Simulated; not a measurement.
# Sn4Ce4Pd4, r2SCAN: a self-consistent calculation at fixed positions

Program: an electronic-structure code (development build), plane waves with its own PAW datasets. The cell is a known structure type with other elements put in, then strained and with its atoms displaced. It was generated, and needn't be a real material.

## Input

Lengths are in Å, energies in eV and positions fractional. Keys for the starting density, mixing and convergence are left out.

```yaml
crystal:
  lattice:
    - [7.254283, -0.200427, -0.138075]
    - [-0.215276, 8.028036, 0.027437]
    - [-0.085629, 0.015842, 4.585403]
  atoms:
    - { symbol: Sn, position: [0.836205, 0.898602, 0.79491] }
    - { symbol: Sn, position: [0.182956, 0.053787, 0.214192] }
    - { symbol: Sn, position: [0.694534, 0.450397, 0.263271] }
    - { symbol: Sn, position: [0.314868, 0.56243, 0.765987] }
    - { symbol: Ce, position: [0.523884, 0.207904, 0.762964] }
    - { symbol: Ce, position: [0.494327, 0.837101, 0.293604] }
    - { symbol: Ce, position: [0.005649, 0.670009, 0.228962] }
    - { symbol: Ce, position: [0.996008, 0.290244, 0.753468] }
    - { symbol: Pd, position: [0.692505, 0.594438, 0.764099] }
    - { symbol: Pd, position: [0.289936, 0.422652, 0.272591] }
    - { symbol: Pd, position: [0.795004, 0.078043, 0.294938] }
    - { symbol: Pd, position: [0.208689, 0.917076, 0.805147] }
kpoints:
  mp_grid: { grid: [3, 3, 4], shift: [0.0, 0.0, 0.0] }
magnetization:
  spin_polarized: false
scf:
  occupations: { method: fermi_dirac }
  lower_state_search: standard
hamiltonian:
  pseudopotentials: { kind: paw }
  xc: r2scan
basis:
  ecutwfc: 500
```

## Result

- Free energy: -78463.4368 eV per cell, -6538.6197 eV per atom (its zero depends on the PAW datasets)
- Energy extrapolated to zero smearing: -78463.1041 eV per cell
- Valence electrons: 176
- k-points at the start of the run: 19
- Spin: not polarised

Electrons near each atom are the smooth valence density's integral over a sphere (radii in Å: Sn 1.40, Ce 1.40, Pd 1.40). The spheres may overlap, only waves up to 11 Å⁻¹ are summed, and the values aren't ionic charges.

| Atom | Electrons |
|---|---|
| Sn 1 | 12.53 |
| Sn 2 | 12.75 |
| Sn 3 | 12.58 |
| Sn 4 | 12.55 |
| Ce 5 | 9.30 |
| Ce 6 | 9.35 |
| Ce 7 | 9.42 |
| Ce 8 | 9.33 |
| Pd 9 | 17.56 |
| Pd 10 | 17.47 |
| Pd 11 | 17.43 |
| Pd 12 | 17.70 |

Long-wave Fourier components of the smooth valence density, as its integral over the cell times exp(-iG·r), in electrons:

| h k l | d, Å | Re | Im |
|---|---|---|---|
| 0 1 0 | 8.019 | -0.55 | 4.28 |
| 1 0 0 | 7.242 | 1.37 | -0.06 |
| 1 -1 0 | 5.526 | 20.3 | -1.07 |
| 1 1 0 | 5.236 | 18.8 | -0.67 |
| 0 0 1 | 4.583 | 5.50 | -0.10 |
| 0 2 0 | 4.010 | 35.9 | 1.29 |
| 0 1 1 | 3.988 | -14.6 | 4.97 |
| 0 1 -1 | 3.970 | 23.4 | 7.01 |
| 1 0 -1 | 3.940 | 5.77 | -4.96 |
| 1 0 1 | 3.809 | 3.55 | -7.88 |
| 2 0 0 | 3.621 | -45.4 | -1.23 |
| 1 -2 0 | 3.591 | -21.0 | -5.94 |
| 1 -1 -1 | 3.585 | -8.85 | -16.5 |
| 1 1 -1 | 3.489 | -10.3 | -7.14 |

This state isn't known to be the ground state.
